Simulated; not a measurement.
# Yb4Co8, PBE: a self-consistent calculation at fixed positions

Program: an electronic-structure code (development build), plane waves with its own PAW datasets. The cell matches entry 1524592 of the Crystallography Open Database, at 0.961 times its volume per atom.

## Input

Lengths are in Å, energies in eV and positions fractional. Keys for the starting density, mixing and convergence are left out.

```yaml
crystal:
  lattice:
    - [3.51336605, 7.0267321, 3.51336605]
    - [3.51336605, 0.0, 3.51336605]
    - [-3.51336605, 0.0, 3.51336605]
  atoms:
    - { symbol: Yb, position: [0.0, 0.0, 0.0] }
    - { symbol: Yb, position: [0.5, 0.0, 0.5] }
    - { symbol: Yb, position: [0.25, 0.25, 0.0] }
    - { symbol: Yb, position: [0.75, 0.25, 0.5] }
    - { symbol: Co, position: [0.125, 0.625, 0.5] }
    - { symbol: Co, position: [0.625, 0.625, 0.0] }
    - { symbol: Co, position: [0.375, 0.625, 0.75] }
    - { symbol: Co, position: [0.875, 0.625, 0.25] }
    - { symbol: Co, position: [0.375, 0.625, 0.25] }
    - { symbol: Co, position: [0.875, 0.625, 0.75] }
    - { symbol: Co, position: [0.125, 0.125, 0.5] }
    - { symbol: Co, position: [0.625, 0.125, 0.0] }
kpoints:
  mp_grid: { grid: [3, 5, 4], shift: [0.0, 0.0, 0.5] }
magnetization:
  spin_polarized: true
scf:
  occupations: { method: fermi_dirac }
hamiltonian:
  pseudopotentials: { kind: paw }
  xc: pbe
basis:
  ecutwfc: 420
```

## Result

- Free energy: -96190.4594 eV per cell, -8015.8716 eV per atom (its zero depends on the PAW datasets)
- Energy extrapolated to zero smearing: -96190.0825 eV per cell
- Valence electrons: 232
- k-points at the start of the run: 16
- Spin: collinear

Electrons near each atom are the smooth valence density's integral over a sphere (radii in Å: Yb 1.40, Co 1.39). The spheres may overlap, only waves up to 11 Å⁻¹ are summed, and the values aren't ionic charges. The spin moments are the program's own, from other spheres that don't overlap.

| Atom | Electrons | Spin moment, μB |
|---|---|---|
| Yb 1 | 22.18 | 0.20 |
| Yb 2 | 22.18 | 0.20 |
| Yb 3 | 22.18 | 0.20 |
| Yb 4 | 22.18 | 0.20 |
| Co 5 | 16.90 | 1.33 |
| Co 6 | 16.90 | 1.33 |
| Co 7 | 16.90 | 1.32 |
| Co 8 | 16.90 | 1.32 |
| Co 9 | 16.90 | 1.32 |
| Co 10 | 16.90 | 1.32 |
| Co 11 | 16.90 | 1.33 |
| Co 12 | 16.90 | 1.33 |

Long-wave Fourier components of the smooth valence density, as its integral over the cell times exp(-iG·r), in electrons:

| h k l | d, Å | Re | Im |
|---|---|---|---|
| 0 1 0 | 4.057 | -2.26 | 2.26 |
| 1 0 1 | 4.057 | -2.26 | 2.26 |
| 1 0 -1 | 4.057 | -2.26 | 2.26 |
| 2 1 0 | 4.057 | -2.26 | -2.26 |
| 0 0 2 | 2.484 | 57.6 | 0.00 |
| 1 -1 1 | 2.484 | 57.6 | 0.00 |
| 1 -1 -1 | 2.484 | 57.6 | 0.00 |
| 2 2 0 | 2.484 | 57.6 | 0.00 |
| 3 1 1 | 2.484 | 57.6 | 0.00 |
| 3 1 -1 | 2.484 | 57.6 | 0.00 |
| 0 1 2 | 2.119 | 53.4 | -53.4 |
| 1 2 1 | 2.119 | 53.4 | 53.4 |
| 2 1 2 | 2.119 | 53.4 | 53.4 |
| 2 1 -2 | 2.119 | 53.4 | 53.4 |

This state isn't known to be the ground state.
